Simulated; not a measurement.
# Tl2Na2, r2SCAN: a self-consistent calculation at fixed positions

Program: an electronic-structure code (development build), plane waves with its own PAW datasets. The cell matches entry 1541020 of the Crystallography Open Database, at 1.004 times its volume per atom.

## Input

Lengths are in Å, energies in eV and positions fractional. Keys for the starting density, mixing and convergence are left out.

```yaml
crystal:
  lattice:
    - [0.0, 3.74094759, 3.74094759]
    - [3.74094759, 0.0, 3.74094759]
    - [3.74094759, 3.74094759, 0.0]
  atoms:
    - { symbol: Tl, position: [0.5, 0.5, 0.5] }
    - { symbol: Tl, position: [0.75, 0.75, 0.75] }
    - { symbol: Na, position: [0.0, 0.0, 0.0] }
    - { symbol: Na, position: [0.25, 0.25, 0.25] }
kpoints:
  mp_grid: { grid: [4, 4, 4], shift: [0.0, 0.0, 0.0] }
magnetization:
  spin_polarized: false
scf:
  occupations: { method: fermi_dirac }
  lower_state_search: "off"
hamiltonian:
  pseudopotentials: { kind: paw }
  xc: r2scan
basis:
  ecutwfc: 500
```

## Result

- Free energy: -25894.9302 eV per cell, -6473.7326 eV per atom (its zero depends on the PAW datasets)
- Energy extrapolated to zero smearing: -25894.9038 eV per cell
- Valence electrons: 44
- k-points at the start of the run: 8
- Spin: not polarised

Electrons near each atom are the smooth valence density's integral over a sphere (radii in Å: Tl 1.40, Na 1.40). The spheres may overlap, only waves up to 11 Å⁻¹ are summed, and the values aren't ionic charges.

| Atom | Electrons |
|---|---|
| Tl 1 | 11.32 |
| Tl 2 | 11.32 |
| Na 3 | 8.25 |
| Na 4 | 8.25 |

Long-wave Fourier components of the smooth valence density, as its integral over the cell times exp(-iG·r), in electrons:

| h k l | d, Å | Re | Im |
|---|---|---|---|
| 0 0 1 | 4.320 | -1.95 | 1.95 |
| 0 1 0 | 4.320 | -1.95 | 1.95 |
| 1 0 0 | 4.320 | -1.95 | 1.95 |
| 1 1 1 | 4.320 | -1.95 | -1.95 |
| 0 1 -1 | 2.645 | 24.4 | 0.00 |
| 1 0 -1 | 2.645 | 24.4 | 0.00 |
| 1 1 2 | 2.645 | 24.4 | 0.00 |
| 1 2 1 | 2.645 | 24.4 | 0.00 |
| 1 -1 0 | 2.645 | 24.4 | 0.00 |
| 2 1 1 | 2.645 | 24.4 | 0.00 |
| 0 1 2 | 2.256 | 1.13 | 1.13 |
| 0 2 1 | 2.256 | 1.13 | 1.13 |
| 1 0 2 | 2.256 | 1.13 | 1.13 |
| 1 1 -1 | 2.256 | 1.13 | -1.13 |

This state isn't known to be the ground state.
